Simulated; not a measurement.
# CsF6P, r2SCAN: a self-consistent calculation at fixed positions

Program: an electronic-structure code (development build), plane waves with its own PAW datasets. The cell is a known structure type with other elements put in, then strained and with its atoms displaced. It was generated, and needn't be a real material.

## Input

Lengths are in Å, energies in eV and positions fractional. Keys for the starting density, mixing and convergence are left out.

```yaml
crystal:
  lattice:
    - [3.835603, 2.252125, 2.663669]
    - [-3.870139, 2.270412, 2.698142]
    - [-0.001432, -4.455483, 2.625242]
  atoms:
    - { symbol: Cs, position: [0.525142, 0.526186, 0.522694] }
    - { symbol: F, position: [0.73639, 0.817388, 0.09629] }
    - { symbol: F, position: [0.123255, 0.716834, 0.727251] }
    - { symbol: F, position: [0.786409, 0.134247, 0.717713] }
    - { symbol: F, position: [0.270608, 0.158677, 0.880968] }
    - { symbol: F, position: [0.88708, 0.252914, 0.229423] }
    - { symbol: F, position: [0.163214, 0.886003, 0.290249] }
    - { symbol: P, position: [0.019878, 0.038033, 0.95329] }
kpoints:
  mp_grid: { grid: [4, 4, 4], shift: [0.0, 0.0, 0.5] }
magnetization:
  spin_polarized: false
scf:
  occupations: { method: gaussian, width: 0.0289 }
  lower_state_search: "off"
hamiltonian:
  pseudopotentials: { kind: paw }
  xc: r2scan
basis:
  ecutwfc: 500
```

## Result

- Free energy: -11303.5950 eV per cell, -1412.9494 eV per atom (its zero depends on the PAW datasets)
- Energy extrapolated to zero smearing: -11303.5950 eV per cell
- Valence electrons: 56
- k-points at the start of the run: 32
- Spin: not polarised

Electrons near each atom are the smooth valence density's integral over a sphere (radii in Å: Cs 1.40, F 0.96, P 1.39). The spheres may overlap, only waves up to 11 Å⁻¹ are summed, and the values aren't ionic charges.

| Atom | Electrons |
|---|---|
| Cs 1 | 6.71 |
| F 2 | 6.62 |
| F 3 | 6.62 |
| F 4 | 6.69 |
| F 5 | 6.86 |
| F 6 | 6.63 |
| F 7 | 6.60 |
| P 8 | 6.49 |

Long-wave Fourier components of the smooth valence density, as its integral over the cell times exp(-iG·r), in electrons:

| h k l | d, Å | Re | Im |
|---|---|---|---|
| 0 1 0 | 5.173 | 11.0 | 0.31 |
| 1 0 0 | 5.121 | 10.2 | 1.15 |
| 0 0 1 | 5.098 | 4.03 | 2.23 |
| 0 1 -1 | 3.879 | 6.07 | -1.02 |
| 1 0 -1 | 3.864 | -0.48 | 3.25 |
| 1 -1 0 | 3.853 | 2.79 | -0.58 |
| 1 1 0 | 3.458 | 12.1 | -0.98 |
| 0 1 1 | 3.425 | 10.7 | -2.67 |
| 1 0 1 | 3.406 | 7.88 | -1.12 |
| 1 1 -1 | 3.114 | -1.81 | -0.55 |
| 1 -1 -1 | 3.077 | 4.89 | 3.34 |
| 1 -1 1 | 3.071 | 7.52 | -0.95 |
| 1 1 1 | 2.662 | -19.9 | -1.68 |
| 0 2 0 | 2.586 | -11.9 | -3.71 |

This state isn't known to be the ground state.
